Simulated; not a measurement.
# NCuGa3, PBE: a self-consistent calculation at fixed positions

Program: an electronic-structure code (development build), plane waves with its own PAW datasets. The cell is a crystal's, with a point defect. It was generated, and needn't be a real material.

## Input

Lengths are in Å, energies in eV and positions fractional. Keys for the starting density, mixing and convergence are left out.

```yaml
crystal:
  lattice:
    - [-0.007376, 3.881467, -0.010203]
    - [3.841667, -0.007376, 2.4e-05]
    - [1.917115, 1.950091, -4.851403]
  atoms:
    - { symbol: "N", position: [0.139791, 0.161264, 0.745603] }
    - { symbol: Cu, position: [0.441657, 0.482175, 0.990971] }
    - { symbol: Ga, position: [0.842203, 0.34555, 0.261131] }
    - { symbol: Ga, position: [0.39852, 0.899479, 0.242138] }
    - { symbol: Ga, position: [0.742148, 0.725986, 0.481696] }
kpoints:
  mp_grid: { grid: [5, 5, 4], shift: [0.0, 0.5, 0.0] }
magnetization:
  spin_polarized: false
scf:
  occupations: { method: fermi_dirac }
  lower_state_search: "off"
hamiltonian:
  pseudopotentials: { kind: paw }
  xc: pbe
basis:
  ecutwfc: 420
```

## Result

- Free energy: -18350.7313 eV per cell, -3670.1463 eV per atom (its zero depends on the PAW datasets)
- Energy extrapolated to zero smearing: -18350.6914 eV per cell
- Valence electrons: 63
- k-points at the start of the run: 51
- Spin: not polarised

Electrons near each atom are the smooth valence density's integral over a sphere (radii in Å: N 1.02, Cu 1.40, Ga 1.40). The spheres may overlap, only waves up to 11 Å⁻¹ are summed, and the values aren't ionic charges.

| Atom | Electrons |
|---|---|
| N 1 | 4.24 |
| Cu 2 | 18.88 |
| Ga 3 | 12.65 |
| Ga 4 | 12.65 |
| Ga 5 | 12.73 |

Long-wave Fourier components of the smooth valence density, as its integral over the cell times exp(-iG·r), in electrons:

| h k l | d, Å | Re | Im |
|---|---|---|---|
| 0 0 1 | 4.846 | 5.60 | -18.0 |
| 1 0 1 | 3.610 | -8.12 | -12.0 |
| 1 0 0 | 3.597 | -15.1 | 3.77 |
| 0 1 1 | 3.571 | -11.1 | -11.6 |
| 0 1 0 | 3.571 | -12.6 | 2.45 |
| 1 -1 0 | 2.736 | 7.82 | 2.80 |
| 1 1 1 | 2.725 | 6.55 | 8.34 |
| 1 0 2 | 2.490 | -15.2 | 3.07 |
| 1 0 -1 | 2.477 | -17.8 | -16.6 |
| 0 1 2 | 2.473 | -18.0 | 7.35 |
| 0 1 -1 | 2.473 | -12.7 | -7.58 |
| 0 0 2 | 2.423 | 2.12 | 3.50 |
| 1 -1 1 | 2.386 | 3.95 | 21.9 |
| 1 1 2 | 2.379 | 3.88 | 21.5 |

This state isn't known to be the ground state.
